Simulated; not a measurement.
# Be2Se2, Hartree-Fock: a self-consistent calculation at fixed positions

Program: an electronic-structure code (development build), plane waves with its own PAW datasets. The cell is strained, with displaced atoms. It was generated, and needn't be a real material.

## Input

Lengths are in Å, energies in eV and positions fractional. Keys for the starting density, mixing and convergence are left out.

```yaml
crystal:
  lattice:
    - [-2.540305, 5.285625, 2.411084]
    - [2.731969, 0.017672, 2.567405]
    - [2.645272, 2.643112, 0.104369]
  atoms:
    - { symbol: Be, position: [0.998198, 0.017249, 0.998813] }
    - { symbol: Be, position: [0.456484, 0.488015, 0.028921] }
    - { symbol: Se, position: [0.072556, 0.370449, 0.21794] }
    - { symbol: Se, position: [0.601751, 0.782962, 0.436449] }
kpoints:
  mp_grid: { grid: [2, 4, 4], shift: [0, 0, 0] }
magnetization:
  spin_polarized: false
scf:
  occupations: { method: fermi_dirac }
hamiltonian:
  pseudopotentials: { kind: paw }
  xc: hf
basis:
  ecutwfc: 420
```

## Result

The hybrid ran on the mesh above. Its free energy and density were then corrected to a 3×6×6 mesh, by adding the change that a PBE run showed between the two meshes.

- Free energy: -11041.1499 eV per cell, -2760.2875 eV per atom (its zero depends on the PAW datasets)
- Valence electrons: 36
- k-points at the start of the run: 20
- Spin: not polarised

Electrons near each atom are the smooth valence density's integral over a sphere (radii in Å: Be 1.31, Se 1.40). The spheres may overlap, only waves up to 11 Å⁻¹ are summed, and the values aren't ionic charges.

| Atom | Electrons |
|---|---|
| Be 1 | 2.18 |
| Be 2 | 2.66 |
| Se 3 | 15.40 |
| Se 4 | 15.47 |

Long-wave Fourier components of the smooth valence density, as its integral over the cell times exp(-iG·r), in electrons:

| h k l | d, Å | Re | Im |
|---|---|---|---|
| 1 0 0 | 5.829 | 1.32 | 1.95 |
| 0 1 1 | 3.232 | -7.58 | -5.27 |
| 1 0 1 | 3.134 | 8.15 | -13.7 |
| 1 1 1 | 3.066 | -0.04 | 19.6 |
| 0 1 0 | 3.063 | -5.34 | 2.76 |
| 1 -1 0 | 3.038 | 2.40 | 20.8 |
| 2 0 0 | 2.914 | 10.6 | -18.6 |
| 0 0 1 | 2.900 | -6.88 | -14.6 |
| 2 0 1 | 2.638 | -12.3 | 0.35 |
| 1 -1 -1 | 2.635 | -16.7 | -7.61 |
| 1 1 0 | 2.471 | -15.5 | -9.58 |
| 2 -1 0 | 2.433 | -6.66 | 4.70 |
| 2 1 1 | 2.384 | -9.03 | 4.77 |
| 1 0 -1 | 2.266 | 9.95 | -0.51 |

This state isn't known to be the ground state.
